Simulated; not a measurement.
# Ag2F6Cu2, PBEsol with spin-orbit coupling: a self-consistent calculation at fixed positions

Program: an electronic-structure code (development build), plane waves with its own PAW datasets. The cell is a known structure type with other elements put in, at an estimated volume. It was generated, and needn't be a real material.

## Input

Lengths are in Å, energies in eV and positions fractional. Keys for the starting density, mixing and convergence are left out.

```yaml
crystal:
  lattice:
    - [-2.775875, 2.775875, 3.698246]
    - [2.775875, -2.775875, 3.698246]
    - [2.775875, 2.775875, -3.698246]
  atoms:
    - { symbol: Ag, position: [0.5, 0.0, 0.5] }
    - { symbol: Ag, position: [0.0, 0.5, 0.5] }
    - { symbol: F, position: [0.75, 0.25, 0.5] }
    - { symbol: F, position: [0.25, 0.75, 0.5] }
    - { symbol: Cu, position: [0.25, 0.25, 0.0] }
    - { symbol: Cu, position: [0.75, 0.75, 0.0] }
    - { symbol: F, position: [0.73, 0.23, 0.96] }
    - { symbol: F, position: [0.23, 0.27, 0.5] }
    - { symbol: F, position: [0.27, 0.77, 0.04] }
    - { symbol: F, position: [0.77, 0.73, 0.5] }
kpoints:
  mp_grid: { grid: [4, 4, 5], shift: [0.5, 0.5, 0.0] }
magnetization:
  noncollinear: true
  spin_orbit: true
scf:
  occupations: { method: fermi_dirac, width: 0.055 }
hamiltonian:
  pseudopotentials: { kind: paw_fr }
  xc: pbesol
basis:
  ecutwfc: 420
```

## Result

- Free energy: -33014.7684 eV per cell, -3301.4768 eV per atom (its zero depends on the PAW datasets)
- Energy extrapolated to zero smearing: -33014.7526 eV per cell
- Valence electrons: 118
- k-points at the start of the run: 26
- Spin: spinor wavefunctions, with every site's spin moment under 0.01 μB

Electrons near each atom are the smooth valence density's integral over a sphere (radii in Å: Ag 1.40, F 0.96, Cu 1.40). The spheres may overlap, only waves up to 11 Å⁻¹ are summed, and the values aren't ionic charges.

| Atom | Electrons |
|---|---|
| Ag 1 | 19.71 |
| Ag 2 | 19.70 |
| F 3 | 6.85 |
| F 4 | 6.85 |
| Cu 5 | 17.91 |
| Cu 6 | 17.91 |
| F 7 | 6.80 |
| F 8 | 6.80 |
| F 9 | 6.80 |
| F 10 | 6.80 |

Long-wave Fourier components of the smooth valence density, as its integral over the cell times exp(-iG·r), in electrons:

| h k l | d, Å | Re | Im |
|---|---|---|---|
| 0 0 1 | 3.926 | -9.61 | 0.00 |
| 1 -1 0 | 3.926 | -9.61 | 0.00 |
| 1 1 -1 | 3.698 | 8.85 | 0.00 |
| 1 -1 1 | 2.776 | 42.0 | 0.00 |
| 1 -1 -1 | 2.776 | 42.0 | 0.00 |
| 0 2 -1 | 2.692 | -41.0 | 0.00 |
| 1 1 0 | 2.692 | -41.0 | 0.00 |
| 1 1 -2 | 2.692 | -41.0 | 0.00 |
| 2 0 -1 | 2.692 | -41.0 | 0.00 |
| 0 1 1 | 2.354 | 4.43 | 0.00 |
| 0 1 -2 | 2.354 | -4.43 | 0.00 |
| 1 0 1 | 2.354 | -4.43 | 0.00 |
| 1 0 -2 | 2.354 | 4.43 | 0.00 |
| 1 -2 0 | 2.354 | -4.43 | 0.00 |

This state isn't known to be the ground state.
